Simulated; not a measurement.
# F12Ta2Ag, a composed functional: a self-consistent calculation at fixed positions

Program: an electronic-structure code (development build), plane waves with its own PAW datasets. The cell is disordered. It was generated, and needn't be a real material.

## Input

Lengths are in Å, energies in eV and positions fractional. Keys for the starting density, mixing and convergence are left out.

```yaml
crystal:
  lattice:
    - [7.051228, 0.058253, -0.515375]
    - [-0.615224, 5.240729, 0.530092]
    - [0.361901, 0.254582, 6.45148]
  atoms:
    - { symbol: F, position: [0.566002, 0.934999, 0.394711] }
    - { symbol: F, position: [0.068603, 0.781412, 0.630009] }
    - { symbol: F, position: [0.349167, 0.758024, 0.583017] }
    - { symbol: F, position: [0.051396, 0.413909, 0.773767] }
    - { symbol: F, position: [0.30275, 0.580599, 0.878155] }
    - { symbol: F, position: [0.452375, 0.258218, 0.071483] }
    - { symbol: F, position: [0.323194, 0.93176, 0.97392] }
    - { symbol: F, position: [0.732391, 0.245783, 0.015785] }
    - { symbol: F, position: [0.287287, 0.905495, 0.287105] }
    - { symbol: F, position: [0.06338, 0.060385, 0.936203] }
    - { symbol: Ta, position: [0.067712, 0.415067, 0.245158] }
    - { symbol: Ta, position: [0.705915, 0.770767, 0.838088] }
    - { symbol: F, position: [0.806557, 0.270773, 0.595145] }
    - { symbol: F, position: [0.674191, 0.52078, 0.267948] }
    - { symbol: Ag, position: [0.422957, 0.262053, 0.625327] }
kpoints:
  mp_grid: { grid: [3, 4, 3], shift: [0.5, 0.5, 0.5] }
magnetization:
  spin_polarized: false
scf:
  occupations: { method: fermi_dirac }
  lower_state_search: "off"
hamiltonian:
  pseudopotentials: { kind: paw }
  xc: { exchange: r2scan, correlation: pbesol }
basis:
  ecutwfc: 500
```

## Result

- Free energy: -37220.5632 eV per cell, -2481.3709 eV per atom (its zero depends on the PAW datasets)
- Energy extrapolated to zero smearing: -37220.2314 eV per cell
- Valence electrons: 129
- k-points at the start of the run: 18
- Spin: not polarised

Electrons near each atom are the smooth valence density's integral over a sphere (radii in Å: F 0.96, Ta 1.40, Ag 1.40). The spheres may overlap, only waves up to 11 Å⁻¹ are summed, and the values aren't ionic charges.

| Atom | Electrons |
|---|---|
| F 1 | 6.50 |
| F 2 | 6.51 |
| F 3 | 6.50 |
| F 4 | 6.48 |
| F 5 | 6.52 |
| F 6 | 6.49 |
| F 7 | 6.47 |
| F 8 | 6.55 |
| F 9 | 6.50 |
| F 10 | 6.52 |
| Ta 11 | 10.08 |
| Ta 12 | 10.04 |
| F 13 | 6.57 |
| F 14 | 6.54 |
| Ag 15 | 17.60 |

Long-wave Fourier components of the smooth valence density, as its integral over the cell times exp(-iG·r), in electrons:

| h k l | d, Å | Re | Im |
|---|---|---|---|
| 1 0 0 | 7.024 | -14.6 | -14.3 |
| 0 0 1 | 6.410 | 1.45 | 16.5 |
| 0 1 0 | 5.223 | -1.90 | -11.1 |
| 1 0 -1 | 4.738 | 2.93 | 1.03 |
| 1 0 1 | 4.731 | 11.9 | 2.44 |
| 1 -1 0 | 4.440 | -14.9 | -8.39 |
| 0 1 1 | 4.337 | 0.98 | -2.02 |
| 1 1 0 | 3.980 | -2.53 | -2.52 |
| 1 -1 -1 | 3.858 | 10.0 | -5.20 |
| 0 1 -1 | 3.812 | 1.82 | -1.85 |
| 1 1 1 | 3.542 | -12.6 | -2.90 |
| 2 0 0 | 3.512 | -0.88 | 3.10 |
| 1 -1 1 | 3.472 | 4.74 | 12.2 |
| 1 1 -1 | 3.240 | 19.2 | -9.65 |

This state isn't known to be the ground state.
